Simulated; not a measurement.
# Cr2Na2O4, revPBE +U: a self-consistent calculation at fixed positions

Program: an electronic-structure code (development build), plane waves with its own PAW datasets. The cell is a known structure type with other elements put in, at an estimated volume. It was generated, and needn't be a real material.

## Input

Lengths are in Å, energies in eV and positions fractional. Keys for the starting density, mixing and convergence are left out.

```yaml
crystal:
  lattice:
    - [4.01454144, 0.0, 0.0]
    - [2.00727072, -5.36755692, 0.0]
    - [0.0, 0.0, -4.97069129]
  atoms:
    - { symbol: Cr, position: [0.0059, 0.9882, 0.75], spin: 3, spin_axis: [1.0, 0.0, 0.0] }
    - { symbol: Cr, position: [0.9941, 0.0118, 0.25], spin: 3, spin_axis: [-0.5, 0.86602, 0.0] }
    - { symbol: Na, position: [0.3005, 0.399, 0.75] }
    - { symbol: Na, position: [0.6995, 0.601, 0.25] }
    - { symbol: O, position: [0.1049, 0.7902, 0.0] }
    - { symbol: O, position: [0.8951, 0.2098, 0.5] }
    - { symbol: O, position: [0.8951, 0.2098, 0.0] }
    - { symbol: O, position: [0.1049, 0.7902, 0.5] }
kpoints:
  mp_grid: { grid: [5, 4, 4], shift: [0.0, 0.0, 0.5] }
magnetization:
  noncollinear: true
  spin_orbit: false
scf:
  occupations: { method: methfessel_paxton, width: 0.2478 }
hamiltonian:
  pseudopotentials: { kind: paw }
  xc: revpbe
  hubbard:
    projectors: all-electron-ortho-atomic
    sites: [{ species: Cr, l: d, u_eff: 4.31 }]
basis:
  ecutwfc: 420
```

## Result

- Free energy: -12004.6454 eV per cell, -1500.5807 eV per atom (its zero depends on the PAW datasets)
- Energy extrapolated to zero smearing: -12004.6454 eV per cell
- Valence electrons: 70
- k-points at the start of the run: 44
- Spin: spinor wavefunctions
- Total spin moment of the cell: about (0.0, 0.0, 0.0) μB

Electrons near each atom are the smooth valence density's integral over a sphere (radii in Å: Cr 1.40, Na 1.40, O 0.95). The spheres may overlap, only waves up to 11 Å⁻¹ are summed, and the values aren't ionic charges. The spin moments are the program's own, under a smooth weight round each atom that overlaps its neighbours', so an atom can show some of a neighbour's spin and they needn't add up to the total.

| Atom | Electrons | Spin moment (x, y, z), μB |
|---|---|---|
| Cr 1 | 16.81 | 1.97, -1.14, 0.00 |
| Cr 2 | 16.81 | -1.97, 1.14, 0.00 |
| Na 3 | 8.30 | 0.01, 0.00, 0.00 |
| Na 4 | 8.30 | -0.01, 0.00, 0.00 |
| O 5 | 6.02 | 0.06, -0.03, 0.00 |
| O 6 | 6.02 | -0.06, 0.03, 0.00 |
| O 7 | 6.02 | -0.06, 0.03, 0.00 |
| O 8 | 6.02 | 0.06, -0.03, 0.00 |

Eigenvalues of the Hubbard occupation matrices (spin and orbital together):

- Cr 1 3d: 0.08 0.17 0.18 0.23 0.29 0.37 0.43 0.88 0.98 0.98
- Cr 2 3d: 0.08 0.17 0.18 0.23 0.29 0.37 0.43 0.88 0.98 0.98

Long-wave Fourier components of the smooth valence density, as its integral over the cell times exp(-iG·r), in electrons:

| h k l | d, Å | Re | Im |
|---|---|---|---|
| 0 1 0 | 5.368 | 16.8 | 0.00 |
| 1 0 0 | 3.760 | 32.7 | 0.00 |
| 1 1 0 | 3.760 | 32.7 | 0.00 |
| 0 1 1 | 3.647 | 6.95 | 0.00 |
| 0 1 -1 | 3.647 | -6.95 | 0.00 |
| 1 0 1 | 2.999 | 13.4 | 0.00 |
| 1 0 -1 | 2.999 | -13.4 | 0.00 |
| 1 1 1 | 2.999 | -13.4 | 0.00 |
| 1 1 -1 | 2.999 | 13.4 | 0.00 |
| 0 2 0 | 2.684 | 5.98 | 0.00 |
| 1 2 0 | 2.671 | 20.7 | 0.00 |
| 1 -1 0 | 2.671 | 20.7 | 0.00 |
| 0 0 2 | 2.485 | -12.7 | 0.00 |
| 0 2 1 | 2.361 | -13.7 | 0.00 |

This state isn't known to be the ground state.
